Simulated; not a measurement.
# BaSnAg2S3, LDA with spin-orbit coupling: a self-consistent calculation at fixed positions

Program: an electronic-structure code (development build), plane waves with its own PAW datasets. The cell is a crystal's, with a point defect. It was generated, and needn't be a real material.

## Input

Lengths are in Å, energies in eV and positions fractional. Keys for the starting density, mixing and convergence are left out.

```yaml
crystal:
  lattice:
    - [-3.592219, 4.092889, 3.457324]
    - [3.592809, -4.091527, 3.456323]
    - [3.591393, 4.090801, -3.45571]
  atoms:
    - { symbol: Ba, position: [0.99724, 0.996516, 0.011755] }
    - { symbol: Sn, position: [0.500864, 0.024711, 0.497309] }
    - { symbol: Ag, position: [0.211288, 0.489047, 0.70524] }
    - { symbol: Ag, position: [0.798313, 0.530948, 0.312088] }
    - { symbol: S, position: [0.909507, 0.011267, 0.446644] }
    - { symbol: S, position: [0.45071, 0.971361, 0.867039] }
    - { symbol: S, position: [0.128576, 0.611009, 0.122845] }
kpoints:
  mp_grid: { grid: [4, 4, 4], shift: [0.5, 0.5, 0.5] }
magnetization:
  noncollinear: true
  spin_orbit: true
scf:
  occupations: { method: fermi_dirac }
hamiltonian:
  pseudopotentials: { kind: paw_fr }
  xc: lda
basis:
  ecutwfc: 420
```

## Result

- Free energy: -29198.6969 eV per cell, -4171.2424 eV per atom (its zero depends on the PAW datasets)
- Energy extrapolated to zero smearing: -29198.6925 eV per cell
- Valence electrons: 80
- k-points at the start of the run: 32
- Spin: spinor wavefunctions, with every site's spin moment under 0.01 μB

Electrons near each atom are the smooth valence density's integral over a sphere (radii in Å: Ba 1.40, Sn 1.40, Ag 1.40, S 1.32). The spheres may overlap, only waves up to 11 Å⁻¹ are summed, and the values aren't ionic charges.

| Atom | Electrons |
|---|---|
| Ba 1 | 7.32 |
| Sn 2 | 12.15 |
| Ag 3 | 18.05 |
| Ag 4 | 17.88 |
| S 5 | 5.29 |
| S 6 | 5.23 |
| S 7 | 5.27 |

Long-wave Fourier components of the smooth valence density, as its integral over the cell times exp(-iG·r), in electrons:

| h k l | d, Å | Re | Im |
|---|---|---|---|
| 1 -1 0 | 5.399 | -14.9 | 0.82 |
| 0 0 1 | 5.398 | -13.5 | -1.48 |
| 1 0 0 | 5.282 | 6.94 | -2.39 |
| 0 1 -1 | 5.280 | -3.18 | 1.23 |
| 0 1 0 | 4.982 | -9.14 | 3.77 |
| 1 0 -1 | 4.981 | -18.7 | 0.64 |
| 1 -1 1 | 4.092 | -18.4 | -1.49 |
| 1 -1 -1 | 3.592 | 32.7 | 3.14 |
| 1 1 -1 | 3.457 | 32.0 | 0.49 |
| 2 -1 0 | 3.163 | 37.9 | 7.50 |
| 1 0 1 | 3.162 | 30.7 | -9.73 |
| 1 -2 1 | 3.162 | 35.6 | -1.59 |
| 0 1 -2 | 3.161 | 34.7 | -6.95 |
| 0 1 1 | 2.970 | 5.41 | 3.86 |

This state isn't known to be the ground state.
